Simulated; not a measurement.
# O4Sb2Mn2Ba2, a composed functional: a self-consistent calculation at fixed positions

Program: an electronic-structure code (development build), plane waves with its own PAW datasets. The cell is a known structure type with other elements put in, at an estimated volume. It was generated, and needn't be a real material.

## Input

Lengths are in Å, energies in eV and positions fractional. Keys for the starting density, mixing and convergence are left out.

```yaml
crystal:
  lattice:
    - [5.537967, 0.0, 0.0]
    - [2.768983, -6.418666, 0.0]
    - [0.0, 0.0, -5.329236]
  atoms:
    - { symbol: O, position: [0.251, 0.0, 0.0] }
    - { symbol: O, position: [0.749, 0.0, 0.5] }
    - { symbol: O, position: [0.749, 0.0, 0.0] }
    - { symbol: O, position: [0.251, 0.0, 0.5] }
    - { symbol: Sb, position: [0.748, 0.504, 0.75] }
    - { symbol: Sb, position: [0.252, 0.496, 0.25] }
    - { symbol: Mn, position: [0.0689, 0.8622, 0.75] }
    - { symbol: Mn, position: [0.9311, 0.1378, 0.25] }
    - { symbol: Ba, position: [0.3971, 0.2058, 0.75] }
    - { symbol: Ba, position: [0.6029, 0.7942, 0.25] }
kpoints:
  mp_grid: { grid: [4, 3, 4], shift: [0.5, 0.0, 0.0] }
magnetization:
  spin_polarized: false
scf:
  occupations: { method: cold, width: 0.0789 }
  lower_state_search: "off"
hamiltonian:
  pseudopotentials: { kind: paw }
  xc: { exchange: rpbe, correlation: lda }
basis:
  ecutwfc: 420
```

## Result

- Free energy: -35313.5637 eV per cell, -3531.3564 eV per atom (its zero depends on the PAW datasets)
- Energy extrapolated to zero smearing: -35313.5680 eV per cell
- Valence electrons: 104
- k-points at the start of the run: 18
- Spin: not polarised

Electrons near each atom are the smooth valence density's integral over a sphere (radii in Å: O 0.95, Sb 1.40, Mn 1.40, Ba 1.40). The spheres may overlap, only waves up to 11 Å⁻¹ are summed, and the values aren't ionic charges.

| Atom | Electrons |
|---|---|
| O 1 | 5.67 |
| O 2 | 5.67 |
| O 3 | 5.67 |
| O 4 | 5.67 |
| Sb 5 | 13.02 |
| Sb 6 | 13.02 |
| Mn 7 | 14.18 |
| Mn 8 | 14.18 |
| Ba 9 | 7.72 |
| Ba 10 | 7.72 |

Long-wave Fourier components of the smooth valence density, as its integral over the cell times exp(-iG·r), in electrons:

| h k l | d, Å | Re | Im |
|---|---|---|---|
| 0 1 0 | 6.419 | 18.5 | 0.00 |
| 1 1 0 | 5.085 | 12.3 | 0.00 |
| 1 0 0 | 5.085 | 12.3 | 0.00 |
| 0 1 1 | 4.100 | -8.24 | 0.00 |
| 0 1 -1 | 4.100 | 8.24 | 0.00 |
| 1 0 1 | 3.679 | -5.12 | 0.00 |
| 1 0 -1 | 3.679 | 5.12 | 0.00 |
| 1 1 1 | 3.679 | 5.11 | 0.00 |
| 1 1 -1 | 3.679 | -5.11 | 0.00 |
| 1 2 0 | 3.386 | 9.63 | 0.00 |
| 1 -1 0 | 3.386 | 9.64 | 0.00 |
| 0 2 0 | 3.209 | 27.3 | 0.00 |
| 1 2 1 | 2.858 | -42.2 | 0.00 |
| 1 2 -1 | 2.858 | 42.2 | 0.00 |

This state isn't known to be the ground state.
